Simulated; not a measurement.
# Nb8Sc4, r2SCAN: a self-consistent calculation at fixed positions

Program: an electronic-structure code (development build), plane waves with its own PAW datasets. The cell is a known structure type with other elements put in, at an estimated volume. It was generated, and needn't be a real material.

## Input

Lengths are in Å, energies in eV and positions fractional. Keys for the starting density, mixing and convergence are left out.

```yaml
crystal:
  lattice:
    - [5.464387, 0.0, 0.0]
    - [-2.732194, 4.732298, 0.0]
    - [0.0, 0.0, 8.907231]
  atoms:
    - { symbol: Nb, position: [0.0, 0.0, 0.0] }
    - { symbol: Nb, position: [0.0, 0.0, 0.5] }
    - { symbol: Sc, position: [0.3333, 0.6667, 0.063] }
    - { symbol: Sc, position: [0.6666, 0.3333, 0.563] }
    - { symbol: Sc, position: [0.3333, 0.6667, 0.437] }
    - { symbol: Sc, position: [0.6667, 0.3334, 0.937] }
    - { symbol: Nb, position: [0.833, 0.666, 0.25] }
    - { symbol: Nb, position: [0.167, 0.833, 0.75] }
    - { symbol: Nb, position: [0.334, 0.167, 0.25] }
    - { symbol: Nb, position: [0.167, 0.334, 0.75] }
    - { symbol: Nb, position: [0.833, 0.167, 0.25] }
    - { symbol: Nb, position: [0.666, 0.833, 0.75] }
kpoints:
  mp_grid: { grid: [4, 4, 2], shift: [0.0, 0.0, 0.5] }
magnetization:
  spin_polarized: false
scf:
  occupations: { method: fermi_dirac }
  lower_state_search: "off"
hamiltonian:
  pseudopotentials: { kind: paw }
  xc: r2scan
basis:
  ecutwfc: 500
```

## Result

- Free energy: -45069.2091 eV per cell, -3755.7674 eV per atom (its zero depends on the PAW datasets)
- Energy extrapolated to zero smearing: -45068.8800 eV per cell
- Valence electrons: 148
- k-points at the start of the run: 10
- Spin: not polarised

Electrons near each atom are the smooth valence density's integral over a sphere (radii in Å: Nb 1.40, Sc 1.40). The spheres may overlap, only waves up to 11 Å⁻¹ are summed, and the values aren't ionic charges.

| Atom | Electrons |
|---|---|
| Nb 1 | 11.66 |
| Nb 2 | 11.66 |
| Sc 3 | 9.51 |
| Sc 4 | 9.51 |
| Sc 5 | 9.51 |
| Sc 6 | 9.51 |
| Nb 7 | 11.65 |
| Nb 8 | 11.65 |
| Nb 9 | 11.65 |
| Nb 10 | 11.65 |
| Nb 11 | 11.65 |
| Nb 12 | 11.65 |

Long-wave Fourier components of the smooth valence density, as its integral over the cell times exp(-iG·r), in electrons:

| h k l | d, Å | Re | Im |
|---|---|---|---|
| 1 -1 0 | 4.732 | 12.3 | -0.01 |
| 1 0 0 | 4.732 | 12.4 | 0.00 |
| 0 1 0 | 4.732 | 12.4 | 0.00 |
| 0 0 2 | 4.454 | -14.8 | 0.00 |
| 1 -1 1 | 4.179 | -5.21 | 0.00 |
| 1 -1 -1 | 4.179 | 5.21 | 0.00 |
| 0 1 1 | 4.179 | -5.22 | 0.00 |
| 0 1 -1 | 4.179 | 5.21 | 0.00 |
| 1 0 1 | 4.179 | 5.22 | 0.00 |
| 1 0 -1 | 4.179 | -5.21 | 0.00 |
| 1 -1 2 | 3.243 | -1.97 | 0.00 |
| 1 -1 -2 | 3.243 | -1.97 | 0.00 |
| 0 1 2 | 3.243 | -1.97 | 0.00 |
| 0 1 -2 | 3.243 | -1.97 | 0.00 |

This state isn't known to be the ground state.
